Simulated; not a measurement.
# La2S4Rb2, a composed functional +U: a self-consistent calculation at fixed positions

Program: an electronic-structure code (development build), plane waves with its own PAW datasets. The cell is strained, with displaced atoms. It was generated, and needn't be a real material.

## Input

Lengths are in Å, energies in eV and positions fractional. Keys for the starting density, mixing and convergence are left out.

```yaml
crystal:
  lattice:
    - [6.772299, 3.864701, 0.075511]
    - [-2.206967, 3.777292, -0.071366]
    - [-2.10154, 1.173351, 7.788574]
  atoms:
    - { symbol: La, position: [0.229563, 0.252866, 0.489335] }
    - { symbol: La, position: [0.735212, 0.734655, 0.493491] }
    - { symbol: S, position: [0.116836, 0.622395, 0.713966] }
    - { symbol: S, position: [0.629586, 0.088017, 0.710416] }
    - { symbol: S, position: [0.382261, 0.870107, 0.302231] }
    - { symbol: S, position: [0.881679, 0.338631, 0.287812] }
    - { symbol: Rb, position: [0.004115, 0.01638, 0.027925] }
    - { symbol: Rb, position: [0.50506, 0.438263, 0.003939] }
kpoints:
  mp_grid: { grid: [3, 4, 3], shift: [0.5, 0.0, 0.0] }
magnetization:
  spin_polarized: false
scf:
  occupations: { method: fermi_dirac }
  lower_state_search: "off"
hamiltonian:
  pseudopotentials: { kind: paw }
  xc: { exchange: r2scan, correlation: pbe }
  hubbard:
    projectors: all-electron-ortho-atomic
    sites: [{ species: La, l: f, u_eff: 3.67 }]
basis:
  ecutwfc: 500
```

## Result

- Free energy: -22723.3877 eV per cell, -2840.4235 eV per atom (its zero depends on the PAW datasets)
- Energy extrapolated to zero smearing: -22723.3877 eV per cell
- Valence electrons: 64
- k-points at the start of the run: 19
- Spin: not polarised

Electrons near each atom are the smooth valence density's integral over a sphere (radii in Å: La 1.40, S 1.32, Rb 1.40). The spheres may overlap, only waves up to 11 Å⁻¹ are summed, and the values aren't ionic charges.

| Atom | Electrons |
|---|---|
| La 1 | 8.00 |
| La 2 | 8.01 |
| S 3 | 5.30 |
| S 4 | 5.32 |
| S 5 | 5.37 |
| S 6 | 5.37 |
| Rb 7 | 7.49 |
| Rb 8 | 7.47 |

Eigenvalues of the Hubbard occupation matrices (for one spin):

- La 1 4f: 0.00 0.00 0.01 0.01 0.01 0.01 0.02
- La 2 4f: 0.00 0.00 0.01 0.01 0.01 0.01 0.02

Long-wave Fourier components of the smooth valence density, as its integral over the cell times exp(-iG·r), in electrons:

| h k l | d, Å | Re | Im |
|---|---|---|---|
| 0 0 1 | 7.833 | -8.37 | -2.28 |
| 1 0 0 | 7.715 | 0.64 | 0.42 |
| 1 0 -1 | 5.944 | 0.37 | 1.03 |
| 1 0 1 | 5.137 | -0.39 | -0.67 |
| 0 1 0 | 4.248 | 0.95 | -2.63 |
| 0 1 1 | 4.177 | -1.21 | -3.90 |
| 0 0 2 | 3.916 | 8.39 | -0.34 |
| 2 0 0 | 3.857 | 0.94 | -3.05 |
| 1 1 0 | 3.760 | -0.69 | -0.48 |
| 1 -1 -1 | 3.757 | 2.81 | -1.38 |
| 1 0 -2 | 3.716 | -1.43 | 1.61 |
| 1 -1 0 | 3.683 | 6.07 | 1.12 |
| 2 0 -1 | 3.679 | 6.50 | 2.38 |
| 1 1 1 | 3.594 | 6.29 | 1.00 |

This state isn't known to be the ground state.
